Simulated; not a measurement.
# Cl8Se8, PBE: a self-consistent calculation at fixed positions

Program: an electronic-structure code (development build), plane waves with its own PAW datasets. The cell matches entry 7222751 of the Crystallography Open Database, at 1.005 times its volume per atom.

## Input

Lengths are in Å, energies in eV and positions fractional. Keys for the starting density, mixing and convergence are left out.

```yaml
crystal:
  lattice:
    - [7.09194299, 0.0, 0.0]
    - [0.0, 14.07972525, 0.0]
    - [-0.59259438, 0.0, 4.78488315]
  atoms:
    - { symbol: Cl, position: [0.6635, 0.145, 0.8487] }
    - { symbol: Cl, position: [0.3365, 0.645, 0.6513] }
    - { symbol: Cl, position: [0.3365, 0.855, 0.1513] }
    - { symbol: Cl, position: [0.6635, 0.355, 0.3487] }
    - { symbol: Se, position: [0.40806, 0.14293, 0.06757] }
    - { symbol: Se, position: [0.59194, 0.64293, 0.43243] }
    - { symbol: Se, position: [0.59194, 0.85707, 0.93243] }
    - { symbol: Se, position: [0.40806, 0.35707, 0.56757] }
    - { symbol: Se, position: [0.20335, 0.05135, 0.7977] }
    - { symbol: Se, position: [0.79665, 0.55135, 0.7023] }
    - { symbol: Se, position: [0.79665, 0.94865, 0.2023] }
    - { symbol: Se, position: [0.20335, 0.44865, 0.2977] }
    - { symbol: Cl, position: [0.0549, 0.15, 0.4876] }
    - { symbol: Cl, position: [0.9451, 0.65, 0.0124] }
    - { symbol: Cl, position: [0.9451, 0.85, 0.5124] }
    - { symbol: Cl, position: [0.0549, 0.35, 0.9876] }
kpoints:
  mp_grid: { grid: [3, 2, 4], shift: [0.5, 0.5, 0.0] }
magnetization:
  spin_polarized: true
scf:
  occupations: { method: cold, width: 0.0192 }
hamiltonian:
  pseudopotentials: { kind: paw }
  xc: pbe
basis:
  ecutwfc: 420
```

## Result

- Free energy: -52391.3417 eV per cell, -3274.4589 eV per atom (its zero depends on the PAW datasets)
- Energy extrapolated to zero smearing: -52391.3417 eV per cell
- Valence electrons: 184
- k-points at the start of the run: 7
- Spin: collinear, with every site's spin moment under 0.01 μB

Electrons near each atom are the smooth valence density's integral over a sphere (radii in Å: Cl 1.28, Se 1.40). The spheres may overlap, only waves up to 11 Å⁻¹ are summed, and the values aren't ionic charges.

| Atom | Electrons |
|---|---|
| Cl 1 | 6.19 |
| Cl 2 | 6.19 |
| Cl 3 | 6.19 |
| Cl 4 | 6.19 |
| Se 5 | 15.04 |
| Se 6 | 15.04 |
| Se 7 | 15.04 |
| Se 8 | 15.04 |
| Se 9 | 15.03 |
| Se 10 | 15.03 |
| Se 11 | 15.03 |
| Se 12 | 15.03 |
| Cl 13 | 6.18 |
| Cl 14 | 6.18 |
| Cl 15 | 6.18 |
| Cl 16 | 6.18 |

Long-wave Fourier components of the smooth valence density, as its integral over the cell times exp(-iG·r), in electrons:

| h k l | d, Å | Re | Im |
|---|---|---|---|
| 0 2 0 | 7.040 | 20.0 | 0.00 |
| 1 0 0 | 7.038 | -21.8 | 0.00 |
| 1 1 0 | 6.295 | -32.3 | 0.00 |
| 1 -1 0 | 6.295 | 32.3 | 0.00 |
| 1 2 0 | 4.977 | 18.9 | 0.00 |
| 1 -2 0 | 4.977 | 18.9 | 0.00 |
| 0 1 1 | 4.530 | 39.8 | 0.00 |
| 0 1 -1 | 4.530 | 39.8 | 0.00 |
| 1 1 -1 | 4.029 | -61.6 | 0.00 |
| 1 -1 -1 | 4.029 | -61.6 | 0.00 |
| 0 2 1 | 3.957 | 21.9 | 0.00 |
| 0 2 -1 | 3.957 | -21.9 | 0.00 |
| 1 3 0 | 3.905 | -46.4 | 0.00 |
| 1 -3 0 | 3.905 | 46.4 | 0.00 |

This state isn't known to be the ground state.
